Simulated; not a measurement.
# BeY, r2SCAN0: a self-consistent calculation at fixed positions

Program: an electronic-structure code (development build), plane waves with its own PAW datasets. The cell is a known structure type with other elements put in, then strained and with its atoms displaced. It was generated, and needn't be a real material.

## Input

Lengths are in Å, energies in eV and positions fractional. Keys for the starting density, mixing and convergence are left out.

```yaml
crystal:
  lattice:
    - [3.230239, 0.031128, -0.000168]
    - [0.031128, 3.243706, 0.005142]
    - [-0.000168, 0.005142, 3.212172]
  atoms:
    - { symbol: Be, position: [0.912603, 0.028073, 0.023382] }
    - { symbol: "Y", position: [0.582044, 0.557081, 0.5357] }
kpoints:
  mp_grid: { grid: [4, 4, 4], shift: [0, 0, 0] }
magnetization:
  spin_polarized: false
scf:
  occupations: { method: cold, width: 0.0623 }
hamiltonian:
  pseudopotentials: { kind: paw }
  xc: r2scan0
basis:
  ecutwfc: 500
```

## Result

The hybrid ran on the mesh above. Its free energy and density were then corrected to a 6×6×6 mesh, by adding the change that an r2SCAN run showed between the two meshes.

- Free energy: -3951.1418 eV per cell, -1975.5709 eV per atom (its zero depends on the PAW datasets)
- Valence electrons: 13
- k-points at the start of the run: 36
- Spin: not polarised

Electrons near each atom are the smooth valence density's integral over a sphere (radii in Å: Be 1.31, Y 1.40). The spheres may overlap, only waves up to 11 Å⁻¹ are summed, and the values aren't ionic charges.

| Atom | Electrons |
|---|---|
| Be 1 | 1.99 |
| Y 2 | 9.17 |

Long-wave Fourier components of the smooth valence density, as its integral over the cell times exp(-iG·r), in electrons:

| h k l | d, Å | Re | Im |
|---|---|---|---|
| 0 1 0 | 3.243 | -4.62 | 1.89 |
| 1 0 0 | 3.230 | -4.33 | 3.25 |
| 0 0 1 | 3.212 | -4.80 | 1.16 |
| 1 1 0 | 2.311 | 2.51 | -2.70 |
| 0 1 1 | 2.286 | 3.10 | -1.99 |
| 0 1 -1 | 2.279 | 3.63 | -0.48 |
| 1 0 -1 | 2.278 | 3.55 | -0.91 |
| 1 0 1 | 2.277 | 2.79 | -2.33 |
| 1 -1 0 | 2.267 | 3.61 | -0.44 |
| 1 1 1 | 1.878 | -1.28 | 2.29 |
| 1 1 -1 | 1.874 | -2.13 | 1.50 |
| 1 -1 -1 | 1.854 | -2.53 | -0.23 |
| 1 -1 1 | 1.850 | -2.37 | 0.87 |
| 0 2 0 | 1.622 | 1.20 | -1.07 |

This state isn't known to be the ground state.
